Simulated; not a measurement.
# TmMn6Bi6, BLYP +U: a self-consistent calculation at fixed positions

Program: an electronic-structure code (development build), plane waves with its own PAW datasets. The cell is a known structure type with other elements put in, at an estimated volume. It was generated, and needn't be a real material.

## Input

Lengths are in Å, energies in eV and positions fractional. Keys for the starting density, mixing and convergence are left out.

```yaml
crystal:
  lattice:
    - [5.793549, 0.0, 0.0]
    - [-2.896775, 5.017363, 0.0]
    - [0.0, 0.0, 9.049655]
  atoms:
    - { symbol: Tm, position: [0.0, 0.0, 0.0] }
    - { symbol: Mn, position: [0.5, 0.0, 0.249] }
    - { symbol: Mn, position: [0.5, 0.5, 0.249] }
    - { symbol: Mn, position: [0.0, 0.5, 0.249] }
    - { symbol: Mn, position: [0.0, 0.5, 0.751] }
    - { symbol: Mn, position: [0.5, 0.5, 0.751] }
    - { symbol: Mn, position: [0.5, 0.0, 0.751] }
    - { symbol: Bi, position: [0.3333, 0.6667, 0.5] }
    - { symbol: Bi, position: [0.6666, 0.3333, 0.5] }
    - { symbol: Bi, position: [0.3333, 0.6667, 0.0] }
    - { symbol: Bi, position: [0.6666, 0.3333, 0.0] }
    - { symbol: Bi, position: [0.0, 0.0, 0.3487] }
    - { symbol: Bi, position: [0.0, 0.0, 0.6513] }
kpoints:
  mp_grid: { grid: [4, 4, 2], shift: [0.0, 0.0, 0.5] }
magnetization:
  spin_polarized: false
scf:
  occupations: { method: fermi_dirac }
hamiltonian:
  pseudopotentials: { kind: paw }
  xc: blyp
  hubbard:
    projectors: all-electron-ortho-atomic
    sites:
      - { species: Mn, l: d, u_eff: 5.9 }
      - { species: Tm, l: f, u_eff: 6.19 }
basis:
  ecutwfc: 420
```

## Result

- Free energy: -110886.4294 eV per cell, -8529.7253 eV per atom (its zero depends on the PAW datasets)
- Energy extrapolated to zero smearing: -110886.2976 eV per cell
- Valence electrons: 203
- k-points at the start of the run: 16 (the crystal's symmetry wasn't imposed)
- Spin: not polarised

Electrons near each atom are the smooth valence density's integral over a sphere (radii in Å: Tm 1.40, Mn 1.40, Bi 1.40). The spheres may overlap, only waves up to 11 Å⁻¹ are summed, and the values aren't ionic charges.

| Atom | Electrons |
|---|---|
| Tm 1 | 20.92 |
| Mn 2 | 14.37 |
| Mn 3 | 14.37 |
| Mn 4 | 14.37 |
| Mn 5 | 14.37 |
| Mn 6 | 14.37 |
| Mn 7 | 14.37 |
| Bi 8 | 13.06 |
| Bi 9 | 13.06 |
| Bi 10 | 13.12 |
| Bi 11 | 13.12 |
| Bi 12 | 13.07 |
| Bi 13 | 13.07 |

Eigenvalues of the Hubbard occupation matrices (for one spin):

- Tm 1 4f: 0.42 1.00 1.00 1.00 1.00 1.00 1.00
- Mn 2 3d: 0.08 0.09 0.93 0.94 0.96
- Mn 3 3d: 0.08 0.09 0.93 0.94 0.96
- Mn 4 3d: 0.08 0.09 0.93 0.94 0.96
- Mn 5 3d: 0.08 0.09 0.93 0.94 0.96
- Mn 6 3d: 0.08 0.09 0.93 0.94 0.96
- Mn 7 3d: 0.08 0.09 0.93 0.94 0.96

Long-wave Fourier components of the smooth valence density, as its integral over the cell times exp(-iG·r), in electrons:

| h k l | d, Å | Re | Im |
|---|---|---|---|
| 0 0 1 | 9.050 | 6.30 | 0.00 |
| 0 1 0 | 5.017 | -6.46 | 0.00 |
| 1 -1 0 | 5.017 | -6.47 | -0.01 |
| 1 0 0 | 5.017 | -6.48 | -0.01 |
| 0 0 2 | 4.525 | -20.0 | 0.00 |
| 0 1 1 | 4.388 | 5.99 | 0.00 |
| 0 1 -1 | 4.388 | 5.99 | 0.00 |
| 1 -1 1 | 4.388 | 5.99 | 0.00 |
| 1 -1 -1 | 4.388 | 5.99 | 0.00 |
| 1 0 1 | 4.388 | 5.99 | 0.00 |
| 1 0 -1 | 4.388 | 5.99 | 0.00 |
| 0 1 2 | 3.360 | 15.6 | 0.00 |
| 0 1 -2 | 3.360 | 15.6 | 0.00 |
| 1 -1 2 | 3.360 | 15.6 | -0.01 |

This state isn't known to be the ground state.
